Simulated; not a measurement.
# Na2S4Sb2, a composed functional: a self-consistent calculation at fixed positions

Program: an electronic-structure code (development build), plane waves with its own PAW datasets. The cell is strained, with displaced atoms. It was generated, and needn't be a real material.

## Input

Lengths are in Å, energies in eV and positions fractional. Keys for the starting density, mixing and convergence are left out.

```yaml
crystal:
  lattice:
    - [5.842173, -0.016755, -0.044182]
    - [-0.023883, 6.026141, 0.011279]
    - [-2.76185, -2.801206, 5.80101]
  atoms:
    - { symbol: Na, position: [0.368152, 0.625517, 0.753035] }
    - { symbol: Na, position: [0.638069, 0.36007, 0.250452] }
    - { symbol: S, position: [0.305694, 0.132193, 0.73861] }
    - { symbol: S, position: [0.697175, 0.867655, 0.262085] }
    - { symbol: Sb, position: [0.106244, 0.903753, 0.241724] }
    - { symbol: Sb, position: [0.888393, 0.096314, 0.747451] }
    - { symbol: S, position: [0.129328, 0.309201, 0.244165] }
    - { symbol: S, position: [0.864834, 0.690574, 0.752819] }
kpoints:
  mp_grid: { grid: [4, 4, 3], shift: [0.5, 0.0, 0.5] }
magnetization:
  spin_polarized: false
scf:
  occupations: { method: fermi_dirac }
  lower_state_search: "off"
hamiltonian:
  pseudopotentials: { kind: paw }
  xc: { exchange: { pbe: 0.3, b88: 0.7 }, correlation: vwn5 }
basis:
  ecutwfc: 420
```

## Result

- Free energy: -19806.0514 eV per cell, -2475.7564 eV per atom (its zero depends on the PAW datasets)
- Energy extrapolated to zero smearing: -19806.0513 eV per cell
- Valence electrons: 72
- k-points at the start of the run: 24
- Spin: not polarised

Electrons near each atom are the smooth valence density's integral over a sphere (radii in Å: Na 1.40, S 1.32, Sb 1.40). The spheres may overlap, only waves up to 11 Å⁻¹ are summed, and the values aren't ionic charges.

| Atom | Electrons |
|---|---|
| Na 1 | 8.21 |
| Na 2 | 8.21 |
| S 3 | 5.34 |
| S 4 | 5.35 |
| Sb 5 | 12.99 |
| Sb 6 | 12.97 |
| S 7 | 5.36 |
| S 8 | 5.35 |

Long-wave Fourier components of the smooth valence density, as the integral over the cell of the density times exp(-iG·r), in electrons:

| h k l | d, Å | Re | Im |
|---|---|---|---|
| 0 0 1 | 5.785 | 0.13 | 0.02 |
| 0 1 0 | 5.425 | 12.5 | -0.50 |
| 0 1 -1 | 5.263 | -0.59 | 1.01 |
| 1 0 0 | 5.253 | 11.5 | 0.64 |
| 1 0 -1 | 5.177 | 2.19 | -0.03 |
| 1 -1 0 | 4.209 | 11.8 | 0.23 |
| 1 1 -1 | 4.177 | 2.59 | 0.03 |
| 1 1 0 | 3.450 | 21.2 | 0.62 |
| 1 -1 -1 | 3.424 | 20.8 | -1.08 |
| 1 -1 1 | 3.383 | -20.9 | 0.21 |
| 1 1 -2 | 3.326 | -20.6 | 0.29 |
| 0 1 1 | 3.304 | -0.79 | -0.06 |
| 1 0 1 | 3.245 | 0.10 | -1.09 |
| 0 1 -2 | 3.195 | -7.12 | 1.62 |

This state isn't known to be the ground state.
